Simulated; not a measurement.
# MnCl, a composed functional: a self-consistent calculation at fixed positions

Program: an electronic-structure code (development build), plane waves with its own PAW datasets. The cell is a known structure type with other elements put in, then strained and with its atoms displaced. It was generated, and needn't be a real material.

## Input

Lengths are in Å, energies in eV and positions fractional. Keys for the starting density, mixing and convergence are left out.

```yaml
crystal:
  lattice:
    - [-0.004343, 2.647376, 2.641239]
    - [2.651382, -0.002557, 2.639453]
    - [2.652937, 2.647146, -0.004113]
  atoms:
    - { symbol: Mn, position: [0.498579, 0.506459, 0.49445], spin: 4.5 }
    - { symbol: Cl, position: [0.014795, 0.987661, 0.002269], spin: 0.0 }
kpoints:
  mp_grid: { grid: [4, 4, 4], shift: [0, 0, 0] }
magnetization:
  spin_polarized: true
scf:
  occupations: { method: fermi_dirac }
hamiltonian:
  pseudopotentials: { kind: paw }
  xc:
    exchange: pbe
    correlation: pbe
    exx: [{ coeff: 0.394, omega: 0.983 }, { coeff: 0.12 }]
basis:
  ecutwfc: 420
```

## Result

The hybrid ran on the mesh above. Its free energy and density were then corrected to a 6×6×6 mesh, by adding the change that a PBE run showed between the two meshes.

- Free energy: -4978.9238 eV per cell, -2489.4619 eV per atom (its zero depends on the PAW datasets)
- Valence electrons: 22
- k-points at the start of the run: 36
- Spin: collinear
- Total spin moment of the cell: about 4.4 μB

Electrons near each atom are the smooth valence density's integral over a sphere (radii in Å: Mn 1.40, Cl 1.28). The spheres may overlap, only waves up to 11 Å⁻¹ are summed, and the values aren't ionic charges. The spin moments are the program's own, from other spheres that don't overlap.

| Atom | Electrons | Spin moment, μB |
|---|---|---|
| Mn 1 | 13.88 | 4.24 |
| Cl 2 | 6.31 | 0.07 |

Long-wave Fourier components of the smooth valence density, as its integral over the cell times exp(-iG·r), in electrons:

| h k l | d, Å | Re | Im |
|---|---|---|---|
| 1 0 0 | 3.061 | -6.92 | -0.43 |
| 0 0 1 | 3.060 | -6.90 | -0.42 |
| 0 1 0 | 3.058 | -6.91 | 0.71 |
| 1 1 1 | 3.054 | -6.90 | -0.14 |
| 0 1 1 | 2.654 | 12.4 | 0.12 |
| 1 0 1 | 2.648 | 12.4 | 0.12 |
| 1 1 0 | 2.642 | 12.4 | -0.35 |
| 1 -1 0 | 1.876 | 8.23 | 0.17 |
| 1 0 -1 | 1.875 | 8.24 | -0.27 |
| 1 1 2 | 1.874 | 8.23 | 0.23 |
| 0 1 -1 | 1.871 | 8.20 | -0.44 |
| 1 2 1 | 1.871 | 8.21 | -0.21 |
| 2 1 1 | 1.870 | 8.20 | -0.04 |
| 1 -1 -1 | 1.601 | -5.48 | -0.15 |

This state isn't known to be the ground state.
